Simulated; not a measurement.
# Yb4Zn4Au4, PBE: a self-consistent calculation at fixed positions

Program: an electronic-structure code (development build), plane waves with its own PAW datasets. The cell is disordered. It was generated, and needn't be a real material.

## Input

Lengths are in Å, energies in eV and positions fractional. Keys for the starting density, mixing and convergence are left out.

```yaml
crystal:
  lattice:
    - [6.222634, -0.120642, -0.348302]
    - [-0.875326, 5.762958, -0.709188]
    - [0.464537, -0.635129, 7.251637]
  atoms:
    - { symbol: Yb, position: [0.895604, 0.350963, 0.212467] }
    - { symbol: Yb, position: [0.004237, 0.845246, 0.51579] }
    - { symbol: Yb, position: [0.378972, 0.147598, 0.198172] }
    - { symbol: Yb, position: [0.920133, 0.812659, 0.050296] }
    - { symbol: Zn, position: [0.206465, 0.151455, 0.844461] }
    - { symbol: Zn, position: [0.79293, 0.343987, 0.585535] }
    - { symbol: Zn, position: [0.40338, 0.290292, 0.590501] }
    - { symbol: Zn, position: [0.811801, 0.122488, 0.828295] }
    - { symbol: Au, position: [0.140361, 0.532589, 0.758528] }
    - { symbol: Au, position: [0.493754, 0.878514, 0.469069] }
    - { symbol: Au, position: [0.313381, 0.630436, 0.148258] }
    - { symbol: Au, position: [0.501347, 0.809202, 0.873878] }
kpoints:
  mp_grid: { grid: [3, 3, 3], shift: [0.5, 0.5, 0.5] }
magnetization:
  spin_polarized: false
scf:
  occupations: { method: fermi_dirac }
  lower_state_search: "off"
hamiltonian:
  pseudopotentials: { kind: paw }
  xc: pbe
basis:
  ecutwfc: 420
```

## Result

- Free energy: -121054.2492 eV per cell, -10087.8541 eV per atom (its zero depends on the PAW datasets)
- Energy extrapolated to zero smearing: -121054.0417 eV per cell
- Valence electrons: 220
- k-points at the start of the run: 14
- Spin: not polarised

Electrons near each atom are the smooth valence density's integral over a sphere (radii in Å: Yb 1.40, Zn 1.40, Au 1.40). The spheres may overlap, only waves up to 11 Å⁻¹ are summed, and the values aren't ionic charges.

| Atom | Electrons |
|---|---|
| Yb 1 | 22.17 |
| Yb 2 | 22.05 |
| Yb 3 | 22.16 |
| Yb 4 | 22.15 |
| Zn 5 | 11.46 |
| Zn 6 | 11.41 |
| Zn 7 | 11.46 |
| Zn 8 | 11.48 |
| Au 9 | 18.07 |
| Au 10 | 17.86 |
| Au 11 | 17.98 |
| Au 12 | 17.98 |

Long-wave Fourier components of the smooth valence density, as its integral over the cell times exp(-iG·r), in electrons:

| h k l | d, Å | Re | Im |
|---|---|---|---|
| 0 0 1 | 7.121 | 10.2 | -3.88 |
| 1 0 0 | 6.150 | 13.4 | -17.1 |
| 0 1 0 | 5.658 | 16.0 | 9.78 |
| 0 1 -1 | 4.986 | 3.16 | 5.32 |
| 1 0 -1 | 4.715 | 5.27 | -8.90 |
| 1 0 1 | 4.596 | 5.14 | -0.86 |
| 1 -1 0 | 4.549 | -21.7 | 0.75 |
| 1 -1 1 | 4.135 | -13.0 | 26.5 |
| 0 1 1 | 4.026 | -8.45 | 7.08 |
| 1 1 0 | 3.862 | -11.8 | 10.3 |
| 1 1 -1 | 3.656 | 3.32 | -4.13 |
| 1 -1 -1 | 3.590 | 28.0 | 10.1 |
| 0 0 2 | 3.561 | -3.31 | -26.3 |
| 0 1 -2 | 3.359 | 42.2 | 28.2 |

This state isn't known to be the ground state.
